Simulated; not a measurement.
# Mg4O4H4F4, r2SCAN: a self-consistent calculation at fixed positions

Program: an electronic-structure code (development build), plane waves with its own PAW datasets. The cell is strained, with displaced atoms. It was generated, and needn't be a real material.

## Input

Lengths are in Å, energies in eV and positions fractional. Keys for the starting density, mixing and convergence are left out.

```yaml
crystal:
  lattice:
    - [10.064809, 0.042756, -0.032824]
    - [0.012967, 2.99083, -0.041526]
    - [-0.015152, -0.063201, 4.631634]
  atoms:
    - { symbol: Mg, position: [0.128044, 0.741256, 0.509962] }
    - { symbol: Mg, position: [0.366505, 0.250491, 0.015293] }
    - { symbol: Mg, position: [0.636698, 0.741024, 0.989388] }
    - { symbol: Mg, position: [0.86923, 0.251692, 0.490435] }
    - { symbol: O, position: [0.45204, 0.743501, 0.785165] }
    - { symbol: O, position: [0.046561, 0.239836, 0.281262] }
    - { symbol: O, position: [0.944933, 0.742394, 0.716299] }
    - { symbol: O, position: [0.553489, 0.238597, 0.213587] }
    - { symbol: H, position: [0.927601, 0.7585, 0.918809] }
    - { symbol: H, position: [0.575603, 0.241374, 0.407645] }
    - { symbol: H, position: [0.425756, 0.739453, 0.580191] }
    - { symbol: H, position: [0.073832, 0.256206, 0.095614] }
    - { symbol: F, position: [0.203159, 0.249067, 0.751948] }
    - { symbol: F, position: [0.297115, 0.753994, 0.246241] }
    - { symbol: F, position: [0.707004, 0.24467, 0.74875] }
    - { symbol: F, position: [0.79878, 0.754918, 0.260433] }
kpoints:
  mp_grid: { grid: [2, 6, 4], shift: [0.0, 0.0, 0.5] }
magnetization:
  spin_polarized: false
scf:
  occupations: { method: fermi_dirac }
  lower_state_search: "off"
hamiltonian:
  pseudopotentials: { kind: paw }
  xc: r2scan
basis:
  ecutwfc: 500
```

## Result

- Free energy: -13302.2744 eV per cell, -831.3922 eV per atom (its zero depends on the PAW datasets)
- Energy extrapolated to zero smearing: -13302.2744 eV per cell
- Valence electrons: 96
- k-points at the start of the run: 24
- Spin: not polarised

Electrons near each atom are the smooth valence density's integral over a sphere (radii in Å: Mg 1.40, O 0.95, H 0.66, F 0.96). The spheres may overlap, only waves up to 11 Å⁻¹ are summed, and the values aren't ionic charges.

| Atom | Electrons |
|---|---|
| Mg 1 | 9.80 |
| Mg 2 | 9.88 |
| Mg 3 | 9.88 |
| Mg 4 | 10.10 |
| O 5 | 5.95 |
| O 6 | 6.04 |
| O 7 | 6.00 |
| O 8 | 6.01 |
| H 9 | 1.08 |
| H 10 | 1.17 |
| H 11 | 1.01 |
| H 12 | 1.23 |
| F 13 | 6.80 |
| F 14 | 6.80 |
| F 15 | 6.81 |
| F 16 | 6.81 |

Long-wave Fourier components of the smooth valence density, as its integral over the cell times exp(-iG·r), in electrons:

| h k l | d, Å | Re | Im |
|---|---|---|---|
| 1 0 0 | 10.064 | 0.71 | 0.78 |
| 2 0 0 | 5.032 | -4.99 | 0.61 |
| 0 0 1 | 4.630 | -0.06 | -0.29 |
| 1 0 -1 | 4.217 | -23.8 | -0.75 |
| 1 0 1 | 4.196 | -24.4 | -0.56 |
| 2 0 -1 | 3.418 | -3.17 | 0.06 |
| 2 0 1 | 3.397 | 1.76 | -0.74 |
| 3 0 0 | 3.355 | 0.58 | -0.09 |
| 0 1 0 | 2.990 | -0.14 | -0.04 |
| 1 1 0 | 2.873 | -0.41 | 0.16 |
| 1 -1 0 | 2.860 | 0.15 | 0.17 |
| 3 0 -1 | 2.725 | 19.8 | 1.50 |
| 3 0 1 | 2.708 | 20.4 | -0.93 |
| 2 1 0 | 2.580 | 3.95 | 0.22 |

This state isn't known to be the ground state.
